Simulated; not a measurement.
# Zn2Al2Se4, LDA: a self-consistent calculation at fixed positions

Program: an electronic-structure code (development build), plane waves with its own PAW datasets. The cell is a known structure type with other elements put in, at an estimated volume, with no exact symmetry. It was generated, and needn't be a real material.

## Input

Lengths are in Å, energies in eV and positions fractional. Keys for the starting density, mixing and convergence are left out.

```yaml
crystal:
  lattice:
    - [0.02482124, 5.7342939, 0.02439772]
    - [5.72890393, 0.02482124, -0.03151676]
    - [2.90525334, 2.85758065, -5.14102929]
  atoms:
    - { symbol: Zn, position: [0.950285, 0.007448, 0.026642] }
    - { symbol: Zn, position: [0.738528, 0.192225, 0.490581] }
    - { symbol: Al, position: [0.514982, 0.50531, 0.990389] }
    - { symbol: Al, position: [0.240044, 0.698029, 0.518399] }
    - { symbol: Se, position: [0.353315, 0.419654, 0.737537] }
    - { symbol: Se, position: [0.581328, 0.10404, 0.249548] }
    - { symbol: Se, position: [0.862026, 0.828536, 0.797949] }
    - { symbol: Se, position: [0.139923, 0.678796, 0.232138] }
kpoints:
  mp_grid: { grid: [4, 4, 4], shift: [0.5, 0.5, 0.0] }
magnetization:
  spin_polarized: false
scf:
  occupations: { method: fermi_dirac }
  lower_state_search: "off"
hamiltonian:
  pseudopotentials: { kind: paw }
  xc: lda
basis:
  ecutwfc: 420
```

## Result

- Free energy: -29051.8061 eV per cell, -3631.4758 eV per atom (its zero depends on the PAW datasets)
- Energy extrapolated to zero smearing: -29051.7347 eV per cell
- Valence electrons: 94
- k-points at the start of the run: 32
- Spin: not polarised

Electrons near each atom are the smooth valence density's integral over a sphere (radii in Å: Zn 1.40, Al 1.40, Se 1.40). The spheres may overlap, only waves up to 11 Å⁻¹ are summed, and the values aren't ionic charges.

| Atom | Electrons |
|---|---|
| Zn 1 | 11.61 |
| Zn 2 | 11.20 |
| Al 3 | 2.47 |
| Al 4 | 3.07 |
| Se 5 | 15.41 |
| Se 6 | 15.39 |
| Se 7 | 15.33 |
| Se 8 | 15.22 |

Long-wave Fourier components of the smooth valence density, as its integral over the cell times exp(-iG·r), in electrons:

| h k l | d, Å | Re | Im |
|---|---|---|---|
| 0 0 1 | 5.137 | 4.43 | -2.61 |
| 0 1 1 | 5.027 | 5.90 | 0.33 |
| 1 0 0 | 5.025 | 4.98 | 7.66 |
| 1 0 1 | 4.989 | 11.4 | -0.86 |
| 0 1 0 | 4.980 | 11.2 | 0.91 |
| 1 1 1 | 4.070 | -0.62 | -3.08 |
| 1 -1 0 | 4.035 | -1.11 | 4.02 |
| 1 -1 -1 | 3.195 | 24.8 | -43.3 |
| 1 1 2 | 3.193 | 17.1 | -39.9 |
| 1 1 0 | 3.188 | 15.2 | 48.5 |
| 1 -1 1 | 3.152 | 12.5 | 40.8 |
| 0 1 2 | 2.954 | 8.14 | -10.4 |
| 1 0 -1 | 2.951 | 12.6 | -4.47 |
| 1 0 2 | 2.929 | 1.78 | 15.6 |

This state isn't known to be the ground state.
